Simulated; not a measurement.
# PCuHf, PBE: a self-consistent calculation at fixed positions

Program: an electronic-structure code (development build), plane waves with its own PAW datasets. The cell is strained, with displaced atoms. It was generated, and needn't be a real material.

## Input

Lengths are in Å, energies in eV and positions fractional. Keys for the starting density, mixing and convergence are left out.

```yaml
crystal:
  lattice:
    - [1.92574, 3.355222, 0.003547]
    - [-1.927899, 3.356469, -0.001117]
    - [0.007561, 0.002275, 6.265158]
  atoms:
    - { symbol: P, position: [0.400752, 0.372742, 0.222375] }
    - { symbol: Cu, position: [0.340309, 0.271221, 0.635711], spin: 1, spin_axis: [1.0, 0.0, 0.0] }
    - { symbol: Hf, position: [0.09425, 0.913082, 0.99889] }
kpoints:
  mp_grid: { grid: [5, 5, 3], shift: [0.0, 0.0, 0.0] }
magnetization:
  noncollinear: true
  spin_orbit: false
  spin_spiral: { q: [0.0, 0.0, 0.0] }
scf:
  occupations: { method: methfessel_paxton, width: 0.0167 }
hamiltonian:
  pseudopotentials: { kind: paw }
  xc: pbe
basis:
  ecutwfc: 420
```

## Result

- Free energy: -23101.0525 eV per cell, -7700.3508 eV per atom (its zero depends on the PAW datasets)
- Energy extrapolated to zero smearing: -23101.0525 eV per cell
- Valence electrons: 50
- k-points at the start of the run: 38
- Spin: spinor wavefunctions, with every site's spin moment under 0.01 μB

Electrons near each atom are the smooth valence density's integral over a sphere (radii in Å: P 1.39, Cu 1.40, Hf 1.40). The spheres may overlap, only waves up to 11 Å⁻¹ are summed, and the values aren't ionic charges.

| Atom | Electrons |
|---|---|
| P 1 | 4.64 |
| Cu 2 | 18.05 |
| Hf 3 | 23.83 |

Long-wave Fourier components of the smooth valence density, as its integral over the cell times exp(-iG·r), in electrons:

| h k l | d, Å | Re | Im |
|---|---|---|---|
| 0 0 1 | 6.265 | 12.2 | 9.53 |
| 1 1 0 | 3.356 | 7.18 | 11.2 |
| 0 1 0 | 3.343 | 12.1 | -7.08 |
| 1 0 0 | 3.341 | 5.31 | -24.5 |
| 0 0 2 | 3.133 | 13.8 | -15.2 |
| 1 1 1 | 2.959 | 19.2 | -15.1 |
| 1 1 -1 | 2.957 | 29.8 | 2.01 |
| 0 1 -1 | 2.951 | 5.95 | 18.1 |
| 1 0 1 | 2.951 | 27.2 | -6.27 |
| 0 1 1 | 2.947 | 25.2 | 17.8 |
| 1 0 -1 | 2.945 | 10.7 | 2.58 |
| 1 1 2 | 2.291 | 23.7 | 7.17 |
| 1 1 -2 | 2.289 | 6.92 | -11.9 |
| 1 0 2 | 2.288 | 2.53 | 1.07 |

This state isn't known to be the ground state.
